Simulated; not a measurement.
# V2As4, a composed functional: a self-consistent calculation at fixed positions

Program: an electronic-structure code (development build), plane waves with its own PAW datasets. The cell is a known structure type with other elements put in, at an estimated volume. It was generated, and needn't be a real material.

## Input

Lengths are in Å, energies in eV and positions fractional. Keys for the starting density, mixing and convergence are left out.

```yaml
crystal:
  lattice:
    - [0.0, 3.39587039, 0.0]
    - [4.68382215, -1.6979357, 0.0]
    - [-0.85303738, 1.6979357, -6.79300208]
  atoms:
    - { symbol: V, position: [0.1574, 0.1183, 0.8035], spin: 2.0 }
    - { symbol: V, position: [0.8426, 0.8817, 0.1965], spin: 2.0 }
    - { symbol: As, position: [0.4059, 0.7034, 0.8916] }
    - { symbol: As, position: [0.5941, 0.2966, 0.1084] }
    - { symbol: As, position: [0.86, 0.248, 0.528] }
    - { symbol: As, position: [0.14, 0.752, 0.472] }
kpoints:
  mp_grid: { grid: [6, 4, 3], shift: [0, 0, 0] }
magnetization:
  spin_polarized: true
scf:
  occupations: { method: fermi_dirac }
hamiltonian:
  pseudopotentials: { kind: paw }
  xc: { preset: r2scan0, exx: 0.359 }
basis:
  ecutwfc: 500
```

## Result

- Free energy: -25283.6581 eV per cell, -4213.9430 eV per atom (its zero depends on the PAW datasets)
- Energy extrapolated to zero smearing: -25283.6561 eV per cell
- Valence electrons: 86
- k-points at the start of the run: 38
- Spin: collinear
- Total spin moment of the cell: about -0.1 μB

Electrons near each atom are the smooth valence density's integral over a sphere (radii in Å: V 1.40, As 1.40). The spheres may overlap, only waves up to 11 Å⁻¹ are summed, and the values aren't ionic charges. The spin moments are the program's own, from other spheres that don't overlap.

| Atom | Electrons | Spin moment, μB |
|---|---|---|
| V 1 | 12.04 | 1.85 |
| V 2 | 12.04 | -1.87 |
| As 3 | 14.02 | -0.04 |
| As 4 | 14.02 | 0.03 |
| As 5 | 14.09 | -0.16 |
| As 6 | 14.09 | 0.14 |

Long-wave Fourier components of the smooth valence density, as its integral over the cell times exp(-iG·r), in electrons:

| h k l | d, Å | Re | Im |
|---|---|---|---|
| 0 0 1 | 6.793 | 2.06 | 0.00 |
| 0 1 0 | 4.647 | 8.64 | 0.00 |
| 0 1 -1 | 4.080 | -3.39 | 0.00 |
| 0 1 1 | 3.631 | 1.60 | -0.01 |
| 0 0 2 | 3.397 | 10.7 | 0.00 |
| 1 0 0 | 3.135 | 5.38 | 0.00 |
| 1 -1 1 | 3.135 | 5.38 | 0.00 |
| 1 -1 0 | 3.076 | -5.21 | 0.00 |
| 1 0 1 | 3.076 | -5.21 | 0.00 |
| 0 1 -2 | 2.921 | 8.15 | 0.00 |
| 1 0 -1 | 2.662 | -36.6 | 0.00 |
| 1 -1 2 | 2.662 | -36.6 | 0.00 |
| 0 1 2 | 2.593 | -26.2 | 0.00 |
| 1 0 2 | 2.557 | 23.4 | 0.00 |

This state isn't known to be the ground state.
